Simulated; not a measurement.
# Br6Au2Rb2, r2SCAN: a self-consistent calculation at fixed positions

Program: an electronic-structure code (development build), plane waves with its own PAW datasets. The cell is strained, with displaced atoms. It was generated, and needn't be a real material.

## Input

Lengths are in Å, energies in eV and positions fractional. Keys for the starting density, mixing and convergence are left out.

```yaml
crystal:
  lattice:
    - [-0.065077, 7.502187, 0.000867]
    - [3.346514, -3.778895, 5.722987]
    - [5.153987, 3.702344, -5.484714]
  atoms:
    - { symbol: Br, position: [0.296764, 0.212816, 0.629832] }
    - { symbol: Br, position: [0.701916, 0.789676, 0.37344] }
    - { symbol: Au, position: [0.000442, 0.999589, 0.003624] }
    - { symbol: Rb, position: [0.764786, 0.275867, 0.749111] }
    - { symbol: Rb, position: [0.231593, 0.717721, 0.255528] }
    - { symbol: Au, position: [0.494642, 0.498846, 0.500538] }
    - { symbol: Br, position: [0.283275, 0.247001, 0.162013] }
    - { symbol: Br, position: [0.19563, 0.764508, 0.849646] }
    - { symbol: Br, position: [0.72252, 0.750231, 0.83941] }
    - { symbol: Br, position: [0.811978, 0.24868, 0.160697] }
kpoints:
  mp_grid: { grid: [3, 3, 3], shift: [0.5, 0.0, 0.0] }
magnetization:
  spin_polarized: false
scf:
  occupations: { method: fermi_dirac, width: 0.0101 }
  lower_state_search: "off"
hamiltonian:
  pseudopotentials: { kind: paw }
  xc: r2scan
basis:
  ecutwfc: 500
```

## Result

- Free energy: -49649.8505 eV per cell, -4964.9851 eV per atom (its zero depends on the PAW datasets)
- Energy extrapolated to zero smearing: -49649.8505 eV per cell
- Valence electrons: 98
- k-points at the start of the run: 14
- Spin: not polarised

Electrons near each atom are the smooth valence density's integral over a sphere (radii in Å: Br 1.40, Au 1.40, Rb 1.40). The spheres may overlap, only waves up to 11 Å⁻¹ are summed, and the values aren't ionic charges.

| Atom | Electrons |
|---|---|
| Br 1 | 6.18 |
| Br 2 | 6.17 |
| Au 3 | 17.88 |
| Rb 4 | 7.43 |
| Rb 5 | 7.43 |
| Au 6 | 17.89 |
| Br 7 | 6.09 |
| Br 8 | 6.10 |
| Br 9 | 6.09 |
| Br 10 | 6.08 |

Long-wave Fourier components of the smooth valence density, as its integral over the cell times exp(-iG·r), in electrons:

| h k l | d, Å | Re | Im |
|---|---|---|---|
| 0 0 1 | 7.236 | 4.37 | -0.49 |
| 0 1 0 | 6.340 | 0.79 | -0.18 |
| 1 0 0 | 6.245 | -0.11 | -0.66 |
| 1 -1 1 | 6.239 | 0.65 | -0.97 |
| 1 -1 0 | 5.651 | 29.1 | 0.12 |
| 0 1 -1 | 5.628 | 28.3 | 0.13 |
| 1 0 1 | 5.554 | 29.1 | -0.30 |
| 0 1 1 | 4.211 | 30.5 | 0.24 |
| 1 0 -1 | 4.186 | 37.6 | 0.93 |
| 1 -1 2 | 4.143 | 36.3 | -0.94 |
| 1 -2 1 | 3.815 | 29.1 | -1.25 |
| 1 1 0 | 3.787 | 29.1 | 0.50 |
| 2 -1 1 | 3.751 | 30.1 | 0.98 |
| 1 -1 -1 | 3.648 | -9.50 | -0.80 |

This state isn't known to be the ground state.
